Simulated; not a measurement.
# Na2As4In2K4, LDA: a self-consistent calculation at fixed positions

Program: an electronic-structure code (development build), plane waves with its own PAW datasets. The cell is a slab in vacuum. It was generated, and needn't be a real material.

## Input

Lengths are in Å, energies in eV and positions fractional. Keys for the starting density, mixing and convergence are left out.

```yaml
crystal:
  lattice:
    - [6.669105, 0.0, 0.0]
    - [0.036349, -6.702557, 0.0]
    - [0.0, 0.0, 23.50827879]
  atoms:
    - { symbol: Na, position: [0.822922, 0.097925, 0.43586327] }
    - { symbol: Na, position: [0.871582, 0.645103, 0.43446308] }
    - { symbol: As, position: [0.574247, 0.371919, 0.5020422] }
    - { symbol: As, position: [0.135337, 0.355394, 0.36157475] }
    - { symbol: As, position: [0.58255, 0.840249, 0.36392182] }
    - { symbol: As, position: [0.118897, 0.852128, 0.49235626] }
    - { symbol: In, position: [0.379525, 0.609263, 0.42431091] }
    - { symbol: In, position: [0.376005, 0.139852, 0.43076744] }
    - { symbol: K, position: [0.546158, 0.357257, 0.63453447] }
    - { symbol: K, position: [0.605635, 0.861486, 0.54411334] }
    - { symbol: K, position: [0.11201, 0.357649, 0.53843283] }
    - { symbol: K, position: [0.116225, 0.837092, 0.63842525] }
kpoints:
  mp_grid: { grid: [3, 3, 1], shift: [0.5, 0.5, 0.0] }
magnetization:
  spin_polarized: false
scf:
  occupations: { method: fermi_dirac, width: 0.0467 }
  lower_state_search: "off"
hamiltonian:
  pseudopotentials: { kind: paw }
  xc: lda
efield:
  axis: 3
  dipole_correction: true
basis:
  ecutwfc: 420
```

## Result

- Free energy: -38927.3879 eV per cell, -3243.9490 eV per atom (its zero depends on the PAW datasets)
- Energy extrapolated to zero smearing: -38927.3338 eV per cell
- Valence electrons: 140
- k-points at the start of the run: 5
- Spin: not polarised

Electrons near each atom are the smooth valence density's integral over a sphere (radii in Å: Na 1.40, As 1.40, In 1.40, K 1.40). The spheres may overlap, only waves up to 11 Å⁻¹ are summed, and the values aren't ionic charges.

| Atom | Electrons |
|---|---|
| Na 1 | 8.36 |
| Na 2 | 8.43 |
| As 3 | 14.07 |
| As 4 | 13.78 |
| As 5 | 13.89 |
| As 6 | 13.97 |
| In 7 | 11.54 |
| In 8 | 11.48 |
| K 9 | 7.83 |
| K 10 | 7.84 |
| K 11 | 7.85 |
| K 12 | 7.81 |

Long-wave Fourier components of the smooth valence density, as the integral over the cell of the density times exp(-iG·r), in electrons:

| h k l | d, Å | Re | Im |
|---|---|---|---|
| 0 0 1 | 23.508 | -117 | -23.7 |
| 0 0 2 | 11.754 | 64.3 | 36.9 |
| 0 0 3 | 7.836 | -13.0 | -35.2 |
| 0 1 0 | 6.703 | -2.86 | 2.55 |
| 1 0 0 | 6.669 | -13.9 | -12.4 |
| 0 1 1 | 6.446 | 2.87 | -1.52 |
| 0 1 -1 | 6.446 | 1.27 | -2.22 |
| 1 0 1 | 6.416 | 8.71 | 12.8 |
| 1 0 -1 | 6.416 | 14.3 | 5.84 |
| 0 0 4 | 5.877 | -11.5 | 22.4 |
| 0 1 2 | 5.822 | -2.10 | 0.34 |
| 0 1 -2 | 5.822 | 1.53 | 0.22 |
| 1 0 2 | 5.800 | -1.15 | -7.74 |
| 1 0 -2 | 5.800 | -9.75 | 2.78 |

This state isn't known to be the ground state.
